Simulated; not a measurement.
# Cu3SbSe4, BLYP: a self-consistent calculation at fixed positions

Program: an electronic-structure code (development build), plane waves with its own PAW datasets. The cell is strained, with displaced atoms. It was generated, and needn't be a real material.

## Input

Lengths are in Å, energies in eV and positions fractional. Keys for the starting density, mixing and convergence are left out.

```yaml
crystal:
  lattice:
    - [-0.083589, 5.592263, -0.016909]
    - [5.671224, -0.083589, 0.012326]
    - [2.781537, 2.771184, -5.546435]
  atoms:
    - { symbol: Cu, position: [0.506797, 0.515173, 0.98387] }
    - { symbol: Sb, position: [0.026604, 0.9831, 0.999722] }
    - { symbol: Se, position: [0.612712, 0.595858, 0.264225] }
    - { symbol: Se, position: [0.37916, 0.863665, 0.75977] }
    - { symbol: Se, position: [0.105236, 0.118911, 0.295152] }
    - { symbol: Se, position: [0.878445, 0.372214, 0.72196] }
    - { symbol: Cu, position: [0.751366, 0.241887, 0.486238] }
    - { symbol: Cu, position: [0.239165, 0.72166, 0.518299] }
kpoints:
  mp_grid: { grid: [4, 4, 3], shift: [0.0, 0.0, 0.0] }
magnetization:
  spin_polarized: false
scf:
  occupations: { method: fermi_dirac }
  lower_state_search: "off"
hamiltonian:
  pseudopotentials: { kind: paw }
  xc: blyp
basis:
  ecutwfc: 420
```

## Result

- Free energy: -48325.0371 eV per cell, -6040.6296 eV per atom (its zero depends on the PAW datasets)
- Energy extrapolated to zero smearing: -48325.0074 eV per cell
- Valence electrons: 136
- k-points at the start of the run: 26
- Spin: not polarised

Electrons near each atom are the smooth valence density's integral over a sphere (radii in Å: Cu 1.40, Sb 1.40, Se 1.40). The spheres may overlap, only waves up to 11 Å⁻¹ are summed, and the values aren't ionic charges.

| Atom | Electrons |
|---|---|
| Cu 1 | 18.57 |
| Sb 2 | 13.25 |
| Se 3 | 15.15 |
| Se 4 | 15.34 |
| Se 5 | 15.21 |
| Se 6 | 15.15 |
| Cu 7 | 18.90 |
| Cu 8 | 18.63 |

Long-wave Fourier components of the smooth valence density, as its integral over the cell times exp(-iG·r), in electrons:

| h k l | d, Å | Re | Im |
|---|---|---|---|
| 0 0 1 | 5.544 | -11.7 | 2.62 |
| 0 1 0 | 5.056 | -9.13 | 1.59 |
| 0 1 1 | 5.039 | -7.94 | 6.49 |
| 1 0 1 | 5.004 | -6.77 | -3.77 |
| 1 0 0 | 4.980 | -3.66 | -0.64 |
| 1 -1 0 | 4.041 | -5.90 | 2.20 |
| 1 1 1 | 3.923 | -5.28 | -4.08 |
| 1 -1 1 | 3.277 | 49.2 | -48.5 |
| 1 -1 -1 | 3.254 | 53.0 | 39.4 |
| 1 1 2 | 3.204 | 54.5 | 47.6 |
| 1 1 0 | 3.200 | 58.8 | -43.2 |
| 0 1 -1 | 3.102 | 1.07 | 6.95 |
| 1 0 2 | 3.092 | -3.21 | -5.35 |
| 0 1 2 | 3.090 | -0.48 | 5.44 |

This state isn't known to be the ground state.
